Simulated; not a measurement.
# Cd8Pd7Eu8, PBE: a self-consistent calculation at fixed positions

Program: an electronic-structure code (development build), plane waves with its own PAW datasets. The cell is a crystal's, with a point defect. It was generated, and needn't be a real material.

## Input

Lengths are in Å, energies in eV and positions fractional. Keys for the starting density, mixing and convergence are left out.

```yaml
crystal:
  lattice:
    - [7.599098, -0.118434, -0.061531]
    - [-0.139663, 8.80654, -0.043734]
    - [-0.071248, -0.042944, 8.868074]
  atoms:
    - { symbol: Cd, position: [0.141528, 0.138124, 0.068385] }
    - { symbol: Cd, position: [0.13824, 0.635897, 0.06535] }
    - { symbol: Cd, position: [0.360792, 0.395653, 0.566068] }
    - { symbol: Cd, position: [0.362915, 0.871941, 0.560667] }
    - { symbol: Cd, position: [0.641234, 0.143212, 0.41647] }
    - { symbol: Cd, position: [0.657966, 0.618763, 0.433557] }
    - { symbol: Cd, position: [0.840714, 0.384662, 0.935371] }
    - { symbol: Cd, position: [0.854025, 0.890996, 0.952506] }
    - { symbol: Pd, position: [0.259115, 0.127131, 0.37906] }
    - { symbol: Pd, position: [0.269988, 0.630796, 0.385514] }
    - { symbol: Pd, position: [0.250961, 0.377574, 0.881652] }
    - { symbol: Pd, position: [0.237411, 0.88404, 0.887628] }
    - { symbol: Pd, position: [0.780808, 0.118275, 0.123926] }
    - { symbol: Pd, position: [0.736104, 0.369878, 0.63943] }
    - { symbol: Pd, position: [0.743718, 0.869993, 0.631623] }
    - { symbol: Eu, position: [0.034764, 0.124426, 0.674375] }
    - { symbol: Eu, position: [0.047609, 0.615623, 0.685246] }
    - { symbol: Eu, position: [0.48506, 0.375482, 0.186953] }
    - { symbol: Eu, position: [0.44662, 0.871348, 0.153061] }
    - { symbol: Eu, position: [0.516164, 0.134286, 0.828126] }
    - { symbol: Eu, position: [0.536508, 0.613804, 0.803603] }
    - { symbol: Eu, position: [0.983034, 0.360672, 0.331009] }
    - { symbol: Eu, position: [0.977788, 0.845651, 0.32546] }
kpoints:
  mp_grid: { grid: [3, 2, 2], shift: [0.5, 0.0, 0.5] }
magnetization:
  spin_polarized: false
scf:
  occupations: { method: fermi_dirac }
  lower_state_search: "off"
hamiltonian:
  pseudopotentials: { kind: paw }
  xc: pbe
basis:
  ecutwfc: 420
```

## Result

- Free energy: -184936.6054 eV per cell, -8040.7220 eV per atom (its zero depends on the PAW datasets)
- Energy extrapolated to zero smearing: -184932.9793 eV per cell
- Valence electrons: 422
- k-points at the start of the run: 6
- Spin: not polarised

Electrons near each atom are the smooth valence density's integral over a sphere (radii in Å: Cd 1.40, Pd 1.40, Eu 1.40). The spheres may overlap, only waves up to 11 Å⁻¹ are summed, and the values aren't ionic charges.

| Atom | Electrons |
|---|---|
| Cd 1 | 18.80 |
| Cd 2 | 18.76 |
| Cd 3 | 18.81 |
| Cd 4 | 18.76 |
| Cd 5 | 18.75 |
| Cd 6 | 18.75 |
| Cd 7 | 18.75 |
| Cd 8 | 18.77 |
| Pd 9 | 17.21 |
| Pd 10 | 17.27 |
| Pd 11 | 17.23 |
| Pd 12 | 17.25 |
| Pd 13 | 17.27 |
| Pd 14 | 17.25 |
| Pd 15 | 17.17 |
| Eu 16 | 14.67 |
| Eu 17 | 14.68 |
| Eu 18 | 14.68 |
| Eu 19 | 14.70 |
| Eu 20 | 14.68 |
| Eu 21 | 14.70 |
| Eu 22 | 14.69 |
| Eu 23 | 14.68 |

Long-wave Fourier components of the smooth valence density, as the integral over the cell of the density times exp(-iG·r), in electrons:

| h k l | d, Å | Re | Im |
|---|---|---|---|
| 0 0 1 | 8.867 | -9.12 | 10.4 |
| 0 1 0 | 8.803 | 6.14 | -13.3 |
| 1 0 0 | 7.596 | -1.47 | -19.0 |
| 0 1 -1 | 6.279 | 23.9 | 3.54 |
| 0 1 1 | 6.215 | 8.99 | -21.6 |
| 1 -1 0 | 5.843 | -7.64 | 5.24 |
| 1 0 -1 | 5.816 | 47.8 | -4.35 |
| 1 0 1 | 5.722 | 26.3 | -12.7 |
| 1 1 0 | 5.663 | 21.4 | 8.71 |
| 1 -1 -1 | 4.892 | -13.5 | -3.46 |
| 1 -1 1 | 4.866 | -2.80 | 13.5 |
| 1 1 -1 | 4.814 | -0.94 | 15.8 |
| 1 1 1 | 4.733 | 13.9 | -0.71 |
| 0 0 2 | 4.433 | 31.5 | 13.3 |

This state isn't known to be the ground state. Spin polarisation was switched off, and a magnetic state may lie much lower.
